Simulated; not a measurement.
# Cs2Y2Cd2Se6, r2SCAN: a self-consistent calculation at fixed positions

Program: an electronic-structure code (development build), plane waves with its own PAW datasets. The cell is strained, with displaced atoms. It was generated, and needn't be a real material.

## Input

Lengths are in Å, energies in eV and positions fractional. Keys for the starting density, mixing and convergence are left out.

```yaml
crystal:
  lattice:
    - [4.229658, 0.021473, 0.047616]
    - [2.074759, -7.828942, 0.038982]
    - [-0.12429, 0.021225, -11.439875]
  atoms:
    - { symbol: Cs, position: [0.768767, 0.475044, 0.741454] }
    - { symbol: Cs, position: [0.276233, 0.48281, 0.254892] }
    - { symbol: "Y", position: [0.044062, 0.992969, 0.010977] }
    - { symbol: "Y", position: [0.041256, 0.004981, 0.495522] }
    - { symbol: Cd, position: [0.454034, 0.087741, 0.76706] }
    - { symbol: Cd, position: [0.519634, 0.891042, 0.247789] }
    - { symbol: Se, position: [0.353803, 0.232605, 0.932029] }
    - { symbol: Se, position: [0.676074, 0.730208, 0.449642] }
    - { symbol: Se, position: [0.627931, 0.752807, 0.027838] }
    - { symbol: Se, position: [0.459755, 0.216121, 0.52854] }
    - { symbol: Se, position: [0.06957, 0.878178, 0.757452] }
    - { symbol: Se, position: [0.948847, 0.099638, 0.242932] }
kpoints:
  mp_grid: { grid: [5, 3, 2], shift: [0.5, 0.0, 0.0] }
magnetization:
  spin_polarized: false
scf:
  occupations: { method: gaussian, width: 0.0986 }
  lower_state_search: "off"
hamiltonian:
  pseudopotentials: { kind: paw }
  xc: r2scan
basis:
  ecutwfc: 500
```

## Result

- Free energy: -68514.0166 eV per cell, -5709.5014 eV per atom (its zero depends on the PAW datasets)
- Energy extrapolated to zero smearing: -68514.0166 eV per cell
- Valence electrons: 176
- k-points at the start of the run: 16
- Spin: not polarised

Electrons near each atom are the smooth valence density's integral over a sphere (radii in Å: Cs 1.40, Y 1.40, Cd 1.40, Se 1.40). The spheres may overlap, only waves up to 11 Å⁻¹ are summed, and the values aren't ionic charges.

| Atom | Electrons |
|---|---|
| Cs 1 | 6.68 |
| Cs 2 | 6.70 |
| Y 3 | 8.79 |
| Y 4 | 8.75 |
| Cd 5 | 19.00 |
| Cd 6 | 18.77 |
| Se 7 | 15.37 |
| Se 8 | 15.04 |
| Se 9 | 15.07 |
| Se 10 | 15.15 |
| Se 11 | 15.09 |
| Se 12 | 15.18 |

Long-wave Fourier components of the smooth valence density, as its integral over the cell times exp(-iG·r), in electrons:

| h k l | d, Å | Re | Im |
|---|---|---|---|
| 0 0 1 | 11.438 | 2.42 | 0.60 |
| 0 1 0 | 7.839 | 60.9 | 2.20 |
| 0 1 -1 | 6.478 | -14.3 | 0.44 |
| 0 1 1 | 6.454 | 21.9 | 2.39 |
| 0 0 2 | 5.719 | -11.1 | 11.7 |
| 0 1 -2 | 4.629 | -21.9 | -0.85 |
| 0 1 2 | 4.611 | -16.4 | 1.60 |
| 1 0 0 | 4.093 | -29.0 | -0.27 |
| 1 1 0 | 4.072 | -27.4 | -5.32 |
| 0 2 0 | 3.920 | -12.2 | -6.10 |
| 1 0 -1 | 3.879 | -15.3 | -7.26 |
| 1 1 -1 | 3.864 | 15.7 | -3.09 |
| 1 0 1 | 3.829 | 17.4 | -9.90 |
| 0 0 3 | 3.813 | -11.6 | 0.84 |

This state isn't known to be the ground state.
